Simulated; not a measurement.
# Pr2Li2, r2SCAN: a self-consistent calculation at fixed positions

Program: an electronic-structure code (development build), plane waves with its own PAW datasets. The cell is a known structure type with other elements put in, at an estimated volume. It was generated, and needn't be a real material.

## Input

Lengths are in Å, energies in eV and positions fractional. Keys for the starting density, mixing and convergence are left out.

```yaml
crystal:
  lattice:
    - [2.8091065, 2.8091065, 5.618213]
    - [-2.8091065, 2.8091065, 0.0]
    - [2.8091065, 2.8091065, 0.0]
  atoms:
    - { symbol: Pr, position: [0.0, 0.0, 0.0], spin: 2.0 }
    - { symbol: Pr, position: [0.5, 0.5, 0.0], spin: 2.0 }
    - { symbol: Li, position: [0.0, 0.5, 0.5] }
    - { symbol: Li, position: [0.5, 0.0, 0.5] }
kpoints:
  mp_grid: { grid: [3, 5, 6], shift: [0.5, 0.0, 0.0] }
magnetization:
  spin_polarized: true
scf:
  occupations: { method: fermi_dirac, width: 0.0159 }
hamiltonian:
  pseudopotentials: { kind: paw }
  xc: r2scan
basis:
  ecutwfc: 500
```

## Result

- Free energy: -14304.4568 eV per cell, -3576.1142 eV per atom (its zero depends on the PAW datasets)
- Energy extrapolated to zero smearing: -14304.4553 eV per cell
- Valence electrons: 32
- k-points at the start of the run: 46 (the crystal's symmetry wasn't imposed)
- Spin: collinear
- Total spin moment of the cell: about 8.0 μB

Electrons near each atom are the smooth valence density's integral over a sphere (radii in Å: Pr 1.40, Li 1.40). The spheres may overlap, only waves up to 11 Å⁻¹ are summed, and the values aren't ionic charges. The spin moments are the program's own, from other spheres that don't overlap.

| Atom | Electrons | Spin moment, μB |
|---|---|---|
| Pr 1 | 10.54 | 2.56 |
| Pr 2 | 10.54 | 2.57 |
| Li 3 | 2.98 | 0.34 |
| Li 4 | 2.98 | 0.34 |

Long-wave Fourier components of the smooth valence density, as its integral over the cell times exp(-iG·r), in electrons:

| h k l | d, Å | Re | Im |
|---|---|---|---|
| 0 0 1 | 3.244 | 8.62 | 0.00 |
| 1 1 0 | 3.244 | 8.65 | 0.00 |
| 1 -1 0 | 3.244 | 8.65 | 0.00 |
| 2 0 1 | 3.244 | 8.62 | 0.00 |
| 1 1 1 | 2.809 | 13.5 | 0.00 |
| 1 -1 1 | 2.809 | 13.5 | 0.00 |
| 2 0 0 | 2.809 | 13.5 | 0.00 |
| 0 2 0 | 1.986 | 7.89 | 0.00 |
| 1 1 -1 | 1.986 | 7.81 | 0.00 |
| 1 -1 -1 | 1.986 | 7.81 | 0.00 |
| 2 0 2 | 1.986 | 7.87 | 0.00 |
| 3 1 1 | 1.986 | 7.82 | 0.00 |
| 3 -1 1 | 1.986 | 7.82 | 0.00 |
| 0 2 1 | 1.694 | -0.03 | 0.00 |

A later search on this cell and these settings reached a state 1.9 meV per atom lower, so the state above isn't the ground state. An open f shell has many self-consistent states, and a run often ends in a higher one.
